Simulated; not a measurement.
# Hf2Cd4, a composed functional: a self-consistent calculation at fixed positions

Program: an electronic-structure code (development build), plane waves with its own PAW datasets. The cell is a known structure type with other elements put in, at an estimated volume. It was generated, and needn't be a real material.

## Input

Lengths are in Å, energies in eV and positions fractional. Keys for the starting density, mixing and convergence are left out.

```yaml
crystal:
  lattice:
    - [0.0, 4.040342, 4.040342]
    - [4.040342, 0.0, 4.040342]
    - [4.040342, 4.040342, 0.0]
  atoms:
    - { symbol: Hf, position: [0.0, 0.0, 0.0] }
    - { symbol: Hf, position: [0.25, 0.25, 0.25] }
    - { symbol: Cd, position: [0.625, 0.625, 0.625] }
    - { symbol: Cd, position: [0.125, 0.625, 0.625] }
    - { symbol: Cd, position: [0.625, 0.625, 0.125] }
    - { symbol: Cd, position: [0.625, 0.125, 0.625] }
kpoints:
  mp_grid: { grid: [4, 4, 4], shift: [0.0, 0.0, 0.0] }
magnetization:
  spin_polarized: false
scf:
  occupations: { method: fermi_dirac }
  lower_state_search: "off"
hamiltonian:
  pseudopotentials: { kind: paw }
  xc:
    exchange: { pbe: { weight: 1.0, kappa: 1.029, mu: 0.2376 } }
    correlation: pbe
basis:
  ecutwfc: 420
```

## Result

- Free energy: -64595.8471 eV per cell, -10765.9745 eV per atom (its zero depends on the PAW datasets)
- Energy extrapolated to zero smearing: -64595.7388 eV per cell
- Valence electrons: 132
- k-points at the start of the run: 8
- Spin: not polarised

Electrons near each atom are the smooth valence density's integral over a sphere (radii in Å: Hf 1.40, Cd 1.40). The spheres may overlap, only waves up to 11 Å⁻¹ are summed, and the values aren't ionic charges.

| Atom | Electrons |
|---|---|
| Hf 1 | 23.66 |
| Hf 2 | 23.66 |
| Cd 3 | 18.88 |
| Cd 4 | 18.88 |
| Cd 5 | 18.88 |
| Cd 6 | 18.88 |

Long-wave Fourier components of the smooth valence density, as its integral over the cell times exp(-iG·r), in electrons:

| h k l | d, Å | Re | Im |
|---|---|---|---|
| 0 0 1 | 4.665 | -2.11 | 2.11 |
| 0 1 0 | 4.665 | -2.11 | 2.11 |
| 1 0 0 | 4.665 | -2.11 | 2.11 |
| 1 1 1 | 4.665 | -2.11 | -2.11 |
| 0 1 -1 | 2.857 | 33.3 | 0.00 |
| 1 0 -1 | 2.857 | 33.3 | 0.00 |
| 1 1 2 | 2.857 | 33.3 | 0.00 |
| 1 2 1 | 2.857 | 33.3 | 0.00 |
| 1 -1 0 | 2.857 | 33.3 | 0.00 |
| 2 1 1 | 2.857 | 33.3 | 0.00 |
| 0 1 2 | 2.436 | 30.9 | 30.9 |
| 0 2 1 | 2.436 | 30.9 | 30.9 |
| 1 0 2 | 2.436 | 30.9 | 30.9 |
| 1 1 -1 | 2.436 | 30.9 | -30.9 |

This state isn't known to be the ground state.
